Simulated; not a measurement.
# Sn4Pd4Gd4, PBE: a self-consistent calculation at fixed positions

Program: an electronic-structure code (development build), plane waves with its own PAW datasets. The cell matches entry 1522798 of the Crystallography Open Database, at 0.999 times its volume per atom.

## Input

Lengths are in Å, energies in eV and positions fractional. Keys for the starting density, mixing and convergence are left out.

```yaml
crystal:
  lattice:
    - [7.252044, 0.0, 0.0]
    - [0.0, 4.606757, 0.0]
    - [0.0, 0.0, 7.922863]
  atoms:
    - { symbol: Sn, position: [0.301, 0.25, 0.41] }
    - { symbol: Sn, position: [0.199, 0.75, 0.91] }
    - { symbol: Sn, position: [0.801, 0.25, 0.09] }
    - { symbol: Sn, position: [0.699, 0.75, 0.59] }
    - { symbol: Pd, position: [0.199, 0.25, 0.09] }
    - { symbol: Pd, position: [0.301, 0.75, 0.59] }
    - { symbol: Pd, position: [0.699, 0.25, 0.41] }
    - { symbol: Pd, position: [0.801, 0.75, 0.91] }
    - { symbol: Gd, position: [0.0, 0.25, 0.7] }
    - { symbol: Gd, position: [0.5, 0.75, 0.2] }
    - { symbol: Gd, position: [0.5, 0.25, 0.8] }
    - { symbol: Gd, position: [0.0, 0.75, 0.3] }
kpoints:
  mp_grid: { grid: [3, 4, 3], shift: [0.5, 0.5, 0.5] }
magnetization:
  spin_polarized: false
scf:
  occupations: { method: fermi_dirac }
  lower_state_search: "off"
hamiltonian:
  pseudopotentials: { kind: paw }
  xc: pbe
basis:
  ecutwfc: 420
```

## Result

- Free energy: -89299.6395 eV per cell, -7441.6366 eV per atom (its zero depends on the PAW datasets)
- Energy extrapolated to zero smearing: -89297.9297 eV per cell
- Valence electrons: 200
- k-points at the start of the run: 8
- Spin: not polarised

Electrons near each atom are the smooth valence density's integral over a sphere (radii in Å: Sn 1.40, Pd 1.40, Gd 1.40). The spheres may overlap, only waves up to 11 Å⁻¹ are summed, and the values aren't ionic charges.

| Atom | Electrons |
|---|---|
| Sn 1 | 12.45 |
| Sn 2 | 12.45 |
| Sn 3 | 12.45 |
| Sn 4 | 12.45 |
| Pd 5 | 17.39 |
| Pd 6 | 17.39 |
| Pd 7 | 17.39 |
| Pd 8 | 17.39 |
| Gd 9 | 15.85 |
| Gd 10 | 15.85 |
| Gd 11 | 15.85 |
| Gd 12 | 15.85 |

Long-wave Fourier components of the smooth valence density, as its integral over the cell times exp(-iG·r), in electrons:

| h k l | d, Å | Re | Im |
|---|---|---|---|
| 1 0 1 | 5.349 | 10.6 | 0.00 |
| 1 0 -1 | 5.349 | 10.6 | 0.00 |
| 0 1 1 | 3.982 | -2.59 | 0.00 |
| 0 1 -1 | 3.982 | 2.59 | 0.00 |
| 0 0 2 | 3.961 | -0.77 | 0.00 |
| 2 0 0 | 3.626 | -24.5 | 0.00 |
| 1 1 1 | 3.491 | -12.1 | 0.00 |
| 1 1 -1 | 3.491 | -12.1 | 0.00 |
| 1 -1 1 | 3.491 | 12.1 | 0.00 |
| 1 -1 -1 | 3.491 | 12.1 | 0.00 |
| 1 0 2 | 3.477 | -13.0 | 0.00 |
| 1 0 -2 | 3.477 | 13.0 | 0.00 |
| 2 0 1 | 3.297 | -4.66 | 0.00 |
| 2 0 -1 | 3.297 | 4.66 | 0.00 |

This state isn't known to be the ground state.
